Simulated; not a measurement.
# SnTiO3, a composed functional: a self-consistent calculation at fixed positions

Program: an electronic-structure code (development build), plane waves with its own PAW datasets. The cell is a known structure type with other elements put in, at an estimated volume. It was generated, and needn't be a real material.

## Input

Lengths are in Å, energies in eV and positions fractional. Keys for the starting density, mixing and convergence are left out.

```yaml
crystal:
  lattice:
    - [3.74054726, 0.0, 0.0]
    - [0.0, 3.74054726, 0.0]
    - [0.0, 0.0, 3.74054726]
  atoms:
    - { symbol: Sn, position: [0.5, 0.5, 0.5] }
    - { symbol: Ti, position: [0.0, 0.0, 0.0] }
    - { symbol: O, position: [0.5, 0.0, 0.0] }
    - { symbol: O, position: [0.0, 0.5, 0.0] }
    - { symbol: O, position: [0.0, 0.0, 0.5] }
kpoints:
  mp_grid: { grid: [5, 5, 5], shift: [0.0, 0.0, 0.0] }
magnetization:
  spin_polarized: false
scf:
  occupations: { method: fermi_dirac }
  lower_state_search: "off"
hamiltonian:
  pseudopotentials: { kind: paw }
  xc: { exchange: rpw86, correlation: lda }
basis:
  ecutwfc: 420
```

## Result

- Free energy: -10419.3807 eV per cell, -2083.8761 eV per atom (its zero depends on the PAW datasets)
- Energy extrapolated to zero smearing: -10419.3806 eV per cell
- Valence electrons: 44
- k-points at the start of the run: 10
- Spin: not polarised

Electrons near each atom are the smooth valence density's integral over a sphere (radii in Å: Sn 1.40, Ti 1.40, O 0.95). The spheres may overlap, only waves up to 11 Å⁻¹ are summed, and the values aren't ionic charges.

| Atom | Electrons |
|---|---|
| Sn 1 | 12.06 |
| Ti 2 | 12.93 |
| O 3 | 5.87 |
| O 4 | 5.87 |
| O 5 | 5.87 |

Long-wave Fourier components of the smooth valence density, as the integral over the cell of the density times exp(-iG·r), in electrons:

| h k l | d, Å | Re | Im |
|---|---|---|---|
| 0 0 1 | 3.740 | 3.92 | 0.00 |
| 0 1 0 | 3.740 | 3.92 | 0.00 |
| 1 0 0 | 3.740 | 3.92 | 0.00 |
| 0 1 1 | 2.645 | 9.59 | 0.00 |
| 0 1 -1 | 2.645 | 9.59 | 0.00 |
| 1 0 1 | 2.645 | 9.59 | 0.00 |
| 1 0 -1 | 2.645 | 9.59 | 0.00 |
| 1 1 0 | 2.645 | 9.59 | 0.00 |
| 1 -1 0 | 2.645 | 9.59 | 0.00 |
| 1 1 1 | 2.160 | -10.9 | 0.00 |
| 1 1 -1 | 2.160 | -10.9 | 0.00 |
| 1 -1 1 | 2.160 | -10.9 | 0.00 |
| 1 -1 -1 | 2.160 | -10.9 | 0.00 |
| 0 0 2 | 1.870 | 17.7 | 0.00 |

This state isn't known to be the ground state.
